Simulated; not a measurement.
# La2Tl2S2, a composed functional: a self-consistent calculation at fixed positions

Program: an electronic-structure code (development build), plane waves with its own PAW datasets. The cell is a known structure type with other elements put in, at an estimated volume. It was generated, and needn't be a real material.

## Input

Lengths are in Å, energies in eV and positions fractional. Keys for the starting density, mixing and convergence are left out.

```yaml
crystal:
  lattice:
    - [4.425664, 0.0, 0.0]
    - [0.0, 4.425664, 0.0]
    - [0.0, 0.0, 7.708924]
  atoms:
    - { symbol: La, position: [0.0, 0.5, 0.2] }
    - { symbol: La, position: [0.5, 0.0, 0.8] }
    - { symbol: Tl, position: [0.0, 0.0, 0.0] }
    - { symbol: Tl, position: [0.5, 0.5, 0.0] }
    - { symbol: S, position: [0.0, 0.5, 0.638] }
    - { symbol: S, position: [0.5, 0.0, 0.362] }
kpoints:
  mp_grid: { grid: [4, 4, 3], shift: [0.0, 0.0, 0.5] }
magnetization:
  spin_polarized: false
scf:
  occupations: { method: methfessel_paxton, width: 0.0598 }
  lower_state_search: "off"
hamiltonian:
  pseudopotentials: { kind: paw }
  xc: { exchange: { slater: 0.35, rpw86: 0.65 }, correlation: lyp }
basis:
  ecutwfc: 420
```

## Result

- Free energy: -36873.0437 eV per cell, -6145.5073 eV per atom (its zero depends on the PAW datasets)
- Energy extrapolated to zero smearing: -36873.0436 eV per cell
- Valence electrons: 60
- k-points at the start of the run: 12
- Spin: not polarised

Electrons near each atom are the smooth valence density's integral over a sphere (radii in Å: La 1.40, Tl 1.40, S 1.32). The spheres may overlap, only waves up to 11 Å⁻¹ are summed, and the values aren't ionic charges.

| Atom | Electrons |
|---|---|
| La 1 | 8.53 |
| La 2 | 8.53 |
| Tl 3 | 11.88 |
| Tl 4 | 11.88 |
| S 5 | 5.10 |
| S 6 | 5.10 |

Long-wave Fourier components of the smooth valence density, as its integral over the cell times exp(-iG·r), in electrons:

| h k l | d, Å | Re | Im |
|---|---|---|---|
| 0 0 1 | 7.709 | 21.9 | 0.00 |
| 0 0 2 | 3.854 | 7.00 | 0.00 |
| 0 1 1 | 3.838 | 0.00 | 5.08 |
| 0 1 -1 | 3.838 | 0.00 | -5.08 |
| 1 0 1 | 3.838 | 0.00 | -5.08 |
| 1 0 -1 | 3.838 | 0.00 | 5.08 |
| 1 1 0 | 3.129 | 0.12 | 0.00 |
| 1 -1 0 | 3.129 | 0.12 | 0.00 |
| 0 1 2 | 2.907 | 0.00 | 9.48 |
| 0 1 -2 | 2.907 | 0.00 | -9.48 |
| 1 0 2 | 2.907 | 0.00 | -9.48 |
| 1 0 -2 | 2.907 | 0.00 | 9.48 |
| 1 1 1 | 2.900 | 14.0 | 0.00 |
| 1 1 -1 | 2.900 | 14.0 | 0.00 |

This state isn't known to be the ground state.
